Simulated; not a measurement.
# Ni4Ho2, PBE: a self-consistent calculation at fixed positions

Program: an electronic-structure code (development build), plane waves with its own PAW datasets. The cell is a known structure type with other elements put in, then strained and with its atoms displaced. It was generated, and needn't be a real material.

## Input

Lengths are in Å, energies in eV and positions fractional. Keys for the starting density, mixing and convergence are left out.

```yaml
crystal:
  lattice:
    - [-0.083749, 3.398405, 3.605851]
    - [3.457163, -0.100345, 3.622447]
    - [3.363128, 3.320967, -0.006311]
  atoms:
    - { symbol: Ni, position: [0.622731, 0.578279, 0.596474] }
    - { symbol: Ni, position: [0.10134, 0.636758, 0.651946] }
    - { symbol: Ni, position: [0.646517, 0.606992, 0.138089] }
    - { symbol: Ni, position: [0.587843, 0.17327, 0.641729] }
    - { symbol: Ho, position: [0.001092, 0.992905, 0.988111] }
    - { symbol: Ho, position: [0.267023, 0.291154, 0.234258] }
kpoints:
  mp_grid: { grid: [5, 5, 5], shift: [0.0, 0.5, 0.0] }
magnetization:
  spin_polarized: false
scf:
  occupations: { method: fermi_dirac }
  lower_state_search: "off"
hamiltonian:
  pseudopotentials: { kind: paw }
  xc: pbe
basis:
  ecutwfc: 420
```

## Result

- Free energy: -45993.2010 eV per cell, -7665.5335 eV per atom (its zero depends on the PAW datasets)
- Energy extrapolated to zero smearing: -45992.5067 eV per cell
- Valence electrons: 114
- k-points at the start of the run: 63
- Spin: not polarised

Electrons near each atom are the smooth valence density's integral over a sphere (radii in Å: Ni 1.38, Ho 1.40). The spheres may overlap, only waves up to 11 Å⁻¹ are summed, and the values aren't ionic charges.

| Atom | Electrons |
|---|---|
| Ni 1 | 18.42 |
| Ni 2 | 17.95 |
| Ni 3 | 18.13 |
| Ni 4 | 18.22 |
| Ho 5 | 19.24 |
| Ho 6 | 19.31 |

Long-wave Fourier components of the smooth valence density, as its integral over the cell times exp(-iG·r), in electrons:

| h k l | d, Å | Re | Im |
|---|---|---|---|
| 0 1 0 | 4.113 | -16.5 | -0.11 |
| 1 0 0 | 4.088 | -6.57 | 5.64 |
| 0 0 1 | 3.961 | -3.51 | 6.64 |
| 1 1 1 | 3.952 | -11.5 | 3.73 |
| 1 1 0 | 3.617 | 5.06 | 6.67 |
| 0 1 1 | 3.449 | 8.49 | 4.95 |
| 1 0 1 | 3.406 | 8.00 | 1.17 |
| 1 2 1 | 2.499 | 26.6 | -9.02 |
| 1 0 -1 | 2.493 | 23.0 | -4.50 |
| 1 -1 0 | 2.489 | 24.5 | -14.2 |
| 0 1 -1 | 2.488 | 23.0 | -1.85 |
| 2 1 1 | 2.472 | 23.6 | -11.7 |
| 1 1 2 | 2.363 | 23.9 | -11.3 |
| 1 2 0 | 2.176 | 27.9 | 25.4 |

This state isn't known to be the ground state.
